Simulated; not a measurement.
# Ce2Co6B4, PBE: a self-consistent calculation at fixed positions

Program: an electronic-structure code (development build), plane waves with its own PAW datasets. The cell is a crystal's, with a point defect. It was generated, and needn't be a real material.

## Input

Lengths are in Å, energies in eV and positions fractional. Keys for the starting density, mixing and convergence are left out.

```yaml
crystal:
  lattice:
    - [-0.015892, 0.016583, 5.025657]
    - [3.203108, -4.260802, 2.488226]
    - [3.24517, 4.280108, -2.508606]
  atoms:
    - { symbol: Ce, position: [0.943103, 0.752063, 0.233671] }
    - { symbol: Ce, position: [0.034223, 0.252202, 0.780839] }
    - { symbol: Co, position: [0.025838, 0.275105, 0.284988] }
    - { symbol: Co, position: [0.529646, 0.224085, 0.220032] }
    - { symbol: Co, position: [3.2e-05, 0.70575, 0.726021] }
    - { symbol: Co, position: [0.469585, 0.8036, 0.797035] }
    - { symbol: Co, position: [0.519274, 0.992899, 0.514864] }
    - { symbol: B, position: [0.494947, 0.487691, 0.999482] }
    - { symbol: B, position: [0.247161, 0.916396, 0.056781] }
    - { symbol: B, position: [0.624508, 0.580405, 0.439948] }
    - { symbol: Co, position: [0.756465, 0.066604, 0.913767] }
    - { symbol: B, position: [0.391941, 0.427419, 0.571784] }
kpoints:
  mp_grid: { grid: [4, 4, 4], shift: [0.0, 0.5, 0.5] }
magnetization:
  spin_polarized: false
scf:
  occupations: { method: fermi_dirac }
  lower_state_search: "off"
hamiltonian:
  pseudopotentials: { kind: paw }
  xc: pbe
basis:
  ecutwfc: 420
```

## Result

- Free energy: -44532.4805 eV per cell, -3711.0400 eV per atom (its zero depends on the PAW datasets)
- Energy extrapolated to zero smearing: -44532.2912 eV per cell
- Valence electrons: 138
- k-points at the start of the run: 32
- Spin: not polarised

Electrons near each atom are the smooth valence density's integral over a sphere (radii in Å: Ce 1.40, Co 1.39, B 1.15). The spheres may overlap, only waves up to 11 Å⁻¹ are summed, and the values aren't ionic charges.

| Atom | Electrons |
|---|---|
| Ce 1 | 9.60 |
| Ce 2 | 9.68 |
| Co 3 | 17.21 |
| Co 4 | 17.26 |
| Co 5 | 17.51 |
| Co 6 | 17.35 |
| Co 7 | 17.22 |
| B 8 | 2.53 |
| B 9 | 2.94 |
| B 10 | 2.77 |
| Co 11 | 17.98 |
| B 12 | 2.74 |

Long-wave Fourier components of the smooth valence density, as its integral over the cell times exp(-iG·r), in electrons:

| h k l | d, Å | Re | Im |
|---|---|---|---|
| 0 0 1 | 5.165 | 2.32 | 8.34 |
| 0 1 0 | 5.135 | 25.7 | -5.49 |
| 1 0 0 | 4.346 | -4.44 | 13.0 |
| 1 1 -1 | 4.321 | 16.5 | 6.79 |
| 0 1 -1 | 4.279 | 39.4 | -11.2 |
| 1 0 -1 | 3.976 | 5.75 | 8.83 |
| 1 1 0 | 3.952 | -17.6 | 12.4 |
| 0 1 1 | 3.224 | -33.6 | 4.22 |
| 1 0 1 | 2.916 | 2.81 | 7.68 |
| 1 -1 0 | 2.915 | -25.1 | 12.1 |
| 1 1 -2 | 2.910 | -10.7 | -1.62 |
| 1 2 -1 | 2.890 | 14.8 | 1.99 |
| 0 1 -2 | 2.615 | 10.8 | -8.56 |
| 0 2 -1 | 2.603 | -9.24 | -13.9 |

This state isn't known to be the ground state.
